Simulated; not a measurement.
# Pt3, PBE: a self-consistent calculation at fixed positions

Program: an electronic-structure code (development build), plane waves with its own PAW datasets. The cell is a crystal's, with a point defect. It was generated, and needn't be a real material.

## Input

Lengths are in Å, energies in eV and positions fractional. Keys for the starting density, mixing and convergence are left out.

```yaml
crystal:
  lattice:
    - [4.149257, -0.002173, 0.004934]
    - [-0.002173, 4.230575, -0.059812]
    - [0.004934, -0.059812, 4.209938]
  atoms:
    - { symbol: Pt, position: [0.004777, 0.539394, 0.6197] }
    - { symbol: Pt, position: [0.464519, 0.961847, 0.492364] }
    - { symbol: Pt, position: [0.478169, 0.480711, 0.991503] }
kpoints:
  mp_grid: { grid: [4, 4, 4], shift: [0.0, 0.0, 0.0] }
magnetization:
  spin_polarized: false
scf:
  occupations: { method: fermi_dirac }
  lower_state_search: "off"
hamiltonian:
  pseudopotentials: { kind: paw }
  xc: pbe
basis:
  ecutwfc: 420
```

## Result

- Free energy: -37566.1076 eV per cell, -12522.0359 eV per atom (its zero depends on the PAW datasets)
- Energy extrapolated to zero smearing: -37566.0207 eV per cell
- Valence electrons: 54
- k-points at the start of the run: 36
- Spin: not polarised

Electrons near each atom are the smooth valence density's integral over a sphere (radii in Å: Pt 1.40). The spheres may overlap, only waves up to 11 Å⁻¹ are summed, and the values aren't ionic charges.

| Atom | Electrons |
|---|---|
| Pt 1 | 16.70 |
| Pt 2 | 16.59 |
| Pt 3 | 16.67 |

Long-wave Fourier components of the smooth valence density, as its integral over the cell times exp(-iG·r), in electrons:

| h k l | d, Å | Re | Im |
|---|---|---|---|
| 0 1 0 | 4.229 | -13.5 | 5.00 |
| 0 0 1 | 4.209 | -9.95 | 9.45 |
| 1 0 0 | 4.149 | -13.1 | -5.29 |
| 0 1 -1 | 3.026 | -12.0 | 2.47 |
| 1 -1 0 | 2.963 | -10.4 | -1.88 |
| 1 1 0 | 2.960 | -9.45 | 0.88 |
| 1 0 1 | 2.958 | -7.73 | 8.32 |
| 1 0 -1 | 2.951 | -8.07 | -6.00 |
| 0 1 1 | 2.942 | -14.8 | -13.8 |
| 1 -1 1 | 2.448 | 24.7 | -3.54 |
| 1 1 -1 | 2.442 | 24.0 | 9.16 |
| 1 1 1 | 2.401 | 19.6 | -0.49 |
| 1 -1 -1 | 2.399 | 21.5 | 6.05 |
| 0 2 0 | 2.115 | 19.2 | 1.65 |

This state isn't known to be the ground state.
